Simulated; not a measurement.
# Au2Pb4, PBE: a self-consistent calculation at fixed positions

Program: an electronic-structure code (development build), plane waves with its own PAW datasets. The cell is strained, with displaced atoms. It was generated, and needn't be a real material.

## Input

Lengths are in Å, energies in eV and positions fractional. Keys for the starting density, mixing and convergence are left out.

```yaml
crystal:
  lattice:
    - [-0.133844, 0.129623, 5.880181]
    - [3.699858, -3.641354, 2.769472]
    - [3.772655, 3.580306, -2.942824]
  atoms:
    - { symbol: Au, position: [0.324876, 0.991164, 0.041348] }
    - { symbol: Au, position: [0.795644, 0.99737, 0.967965] }
    - { symbol: Pb, position: [0.605652, 0.439826, 0.822169] }
    - { symbol: Pb, position: [0.214519, 0.183275, 0.541358] }
    - { symbol: Pb, position: [0.290235, 0.441855, 0.156372] }
    - { symbol: Pb, position: [0.796253, 0.829611, 0.501834] }
kpoints:
  mp_grid: { grid: [4, 4, 4], shift: [0.5, 0.5, 0.5] }
magnetization:
  spin_polarized: false
scf:
  occupations: { method: fermi_dirac }
  lower_state_search: "off"
hamiltonian:
  pseudopotentials: { kind: paw }
  xc: pbe
basis:
  ecutwfc: 420
```

## Result

- Free energy: -73922.6668 eV per cell, -12320.4445 eV per atom (its zero depends on the PAW datasets)
- Energy extrapolated to zero smearing: -73922.6271 eV per cell
- Valence electrons: 94
- k-points at the start of the run: 32
- Spin: not polarised

Electrons near each atom are the smooth valence density's integral over a sphere (radii in Å: Au 1.40, Pb 1.40). The spheres may overlap, only waves up to 11 Å⁻¹ are summed, and the values aren't ionic charges.

| Atom | Electrons |
|---|---|
| Au 1 | 17.92 |
| Au 2 | 17.95 |
| Pb 3 | 12.13 |
| Pb 4 | 12.03 |
| Pb 5 | 12.07 |
| Pb 6 | 12.02 |

Long-wave Fourier components of the smooth valence density, as its integral over the cell times exp(-iG·r), in electrons:

| h k l | d, Å | Re | Im |
|---|---|---|---|
| 0 1 0 | 5.276 | 21.3 | -7.27 |
| 0 0 1 | 5.197 | 20.4 | 2.79 |
| 1 0 -1 | 4.720 | 5.44 | 0.22 |
| 1 0 0 | 4.689 | -8.18 | -2.84 |
| 1 1 0 | 4.516 | -8.79 | 9.16 |
| 1 1 -1 | 4.490 | 10.8 | -6.03 |
| 0 1 1 | 3.733 | 13.0 | -2.59 |
| 0 1 -1 | 3.673 | 7.97 | -1.91 |
| 1 -1 -1 | 2.988 | -18.9 | -2.38 |
| 1 -1 0 | 2.964 | 20.0 | 0.77 |
| 2 1 -1 | 2.936 | 3.69 | 26.8 |
| 1 0 -2 | 2.907 | 28.8 | 1.74 |
| 1 0 1 | 2.885 | -21.7 | -2.24 |
| 1 1 1 | 2.857 | 15.4 | 9.79 |

This state isn't known to be the ground state.
